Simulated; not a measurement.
# Au3Tl3Ir3CdN2Br2, a composed functional: a self-consistent calculation at fixed positions

Program: an electronic-structure code (development build), plane waves with its own PAW datasets. The cell is a stack of two films. It was generated, and needn't be a real material.

## Input

Lengths are in Å, energies in eV and positions fractional. Keys for the starting density, mixing and convergence are left out.

```yaml
crystal:
  lattice:
    - [3.849384, 0.027098, 0.060644]
    - [0.047391, 6.65667, 0.138797]
    - [0.206198, 0.269851, 12.979508]
  atoms:
    - { symbol: Au, position: [0.656474, 0.361971, 0.191496] }
    - { symbol: Au, position: [0.136902, 0.841198, 0.008394] }
    - { symbol: Au, position: [0.116196, 0.839863, 0.353762] }
    - { symbol: Tl, position: [0.174981, 0.616118, 0.179758] }
    - { symbol: Tl, position: [0.139424, 0.221186, 0.069705] }
    - { symbol: Tl, position: [0.118267, 0.220098, 0.314317] }
    - { symbol: Ir, position: [0.666572, 0.916425, 0.187454] }
    - { symbol: Ir, position: [0.651039, 0.559763, 0.387915] }
    - { symbol: Ir, position: [0.641057, 0.063861, 0.48175] }
    - { symbol: Cd, position: [0.590748, 0.448831, 0.742729] }
    - { symbol: "N", position: [0.582875, 0.707137, 0.630707] }
    - { symbol: "N", position: [0.58359, 0.199509, 0.860203] }
    - { symbol: Br, position: [0.101185, 0.67419, 0.841225] }
    - { symbol: Br, position: [0.129194, 0.210685, 0.642957] }
kpoints:
  mp_grid: { grid: [5, 3, 2], shift: [0.0, 0.0, 0.0] }
magnetization:
  spin_polarized: false
scf:
  occupations: { method: gaussian, width: 0.0199 }
  lower_state_search: "off"
hamiltonian:
  pseudopotentials: { kind: paw }
  xc: { exchange: r2scan, correlation: pbesol }
basis:
  ecutwfc: 500
```

## Result

- Free energy: -124463.3189 eV per cell, -8890.2371 eV per atom (its zero depends on the PAW datasets)
- Energy extrapolated to zero smearing: -124463.3163 eV per cell
- Valence electrons: 191
- k-points at the start of the run: 16
- Spin: not polarised

Electrons near each atom are the smooth valence density's integral over a sphere (radii in Å: Au 1.40, Tl 1.40, Ir 1.40, Cd 1.40, N 1.02, Br 1.40). The spheres may overlap, only waves up to 11 Å⁻¹ are summed, and the values aren't ionic charges.

| Atom | Electrons |
|---|---|
| Au 1 | 18.27 |
| Au 2 | 17.83 |
| Au 3 | 17.98 |
| Tl 4 | 11.63 |
| Tl 5 | 11.36 |
| Tl 6 | 11.48 |
| Ir 7 | 15.77 |
| Ir 8 | 15.59 |
| Ir 9 | 15.38 |
| Cd 10 | 18.72 |
| N 11 | 4.23 |
| N 12 | 4.26 |
| Br 13 | 6.15 |
| Br 14 | 6.00 |

Long-wave Fourier components of the smooth valence density, as its integral over the cell times exp(-iG·r), in electrons:

| h k l | d, Å | Re | Im |
|---|---|---|---|
| 0 0 1 | 12.966 | 1.31 | -50.9 |
| 0 1 0 | 6.652 | -2.08 | 2.43 |
| 0 0 2 | 6.483 | -24.2 | -0.27 |
| 0 1 1 | 6.020 | 7.27 | -11.6 |
| 0 1 -1 | 5.822 | -8.24 | 18.3 |
| 0 1 2 | 4.742 | 21.7 | 12.5 |
| 0 1 -2 | 4.550 | 49.2 | 8.03 |
| 0 0 3 | 4.322 | 1.13 | -23.9 |
| 1 0 0 | 3.848 | -6.93 | 8.31 |
| 1 0 1 | 3.720 | 13.2 | -34.8 |
| 0 1 3 | 3.695 | 3.53 | 29.1 |
| 1 0 -1 | 3.658 | 16.8 | -4.65 |
| 0 1 -3 | 3.558 | 3.05 | 2.70 |
| 1 0 2 | 3.355 | 19.7 | -7.11 |

This state isn't known to be the ground state.
